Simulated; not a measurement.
# Cu2N2, PBE +U: a self-consistent calculation at fixed positions

Program: an electronic-structure code (development build), plane waves with its own PAW datasets. The cell is a known structure type with other elements put in, at an estimated volume. It was generated, and needn't be a real material.

## Input

Lengths are in Å, energies in eV and positions fractional. Keys for the starting density, mixing and convergence are left out.

```yaml
crystal:
  lattice:
    - [4.0779508, 2.0389754, 2.0389754]
    - [2.0389754, 4.0779508, 2.0389754]
    - [2.0389754, 2.0389754, 4.0779508]
  atoms:
    - { symbol: Cu, position: [0.0, 0.0, 0.0], spin: 2.0 }
    - { symbol: Cu, position: [0.5, 0.5, 0.5], spin: -2.0 }
    - { symbol: "N", position: [0.25, 0.25, 0.25] }
    - { symbol: "N", position: [0.75, 0.75, 0.75] }
kpoints:
  mp_grid: { grid: [7, 7, 7], shift: [0.5, 0.5, 0.5] }
magnetization:
  spin_polarized: true
scf:
  occupations: { method: fermi_dirac, width: 0.0686 }
hamiltonian:
  pseudopotentials: { kind: paw }
  xc: pbe
  hubbard:
    projectors: all-electron-ortho-atomic
    sites: [{ species: Cu, l: d, u_eff: 3.4 }]
basis:
  ecutwfc: 420
```

## Result

- Free energy: -14012.2053 eV per cell, -3503.0513 eV per atom (its zero depends on the PAW datasets)
- Energy extrapolated to zero smearing: -14012.1894 eV per cell
- Valence electrons: 48
- k-points at the start of the run: 44
- Spin: collinear, with every site's spin moment under 0.01 μB

Electrons near each atom are the smooth valence density's integral over a sphere (radii in Å: Cu 1.40, N 1.02). The spheres may overlap, only waves up to 11 Å⁻¹ are summed, and the values aren't ionic charges.

| Atom | Electrons |
|---|---|
| Cu 1 | 19.16 |
| Cu 2 | 19.16 |
| N 3 | 4.79 |
| N 4 | 4.79 |

Long-wave Fourier components of the smooth valence density, as its integral over the cell times exp(-iG·r), in electrons:

| h k l | d, Å | Re | Im |
|---|---|---|---|
| 0 1 1 | 2.354 | 20.3 | 0.00 |
| 1 0 1 | 2.354 | 20.3 | 0.00 |
| 1 1 0 | 2.354 | 20.3 | 0.00 |
| 2 2 2 | 2.354 | 20.3 | 0.00 |
| 1 1 2 | 2.039 | 27.3 | 0.00 |
| 1 2 1 | 2.039 | 27.3 | 0.00 |
| 2 1 1 | 2.039 | 27.3 | 0.00 |
| 3 2 3 | 1.442 | 18.2 | 0.00 |
| 3 3 2 | 1.442 | 18.2 | 0.00 |
| 0 1 -1 | 1.442 | 18.2 | 0.00 |
| 1 0 -1 | 1.442 | 18.2 | 0.00 |
| 1 -1 0 | 1.442 | 18.2 | 0.00 |
| 2 3 3 | 1.442 | 18.2 | 0.00 |
| 3 4 3 | 1.230 | 12.0 | 0.00 |

This state isn't known to be the ground state.
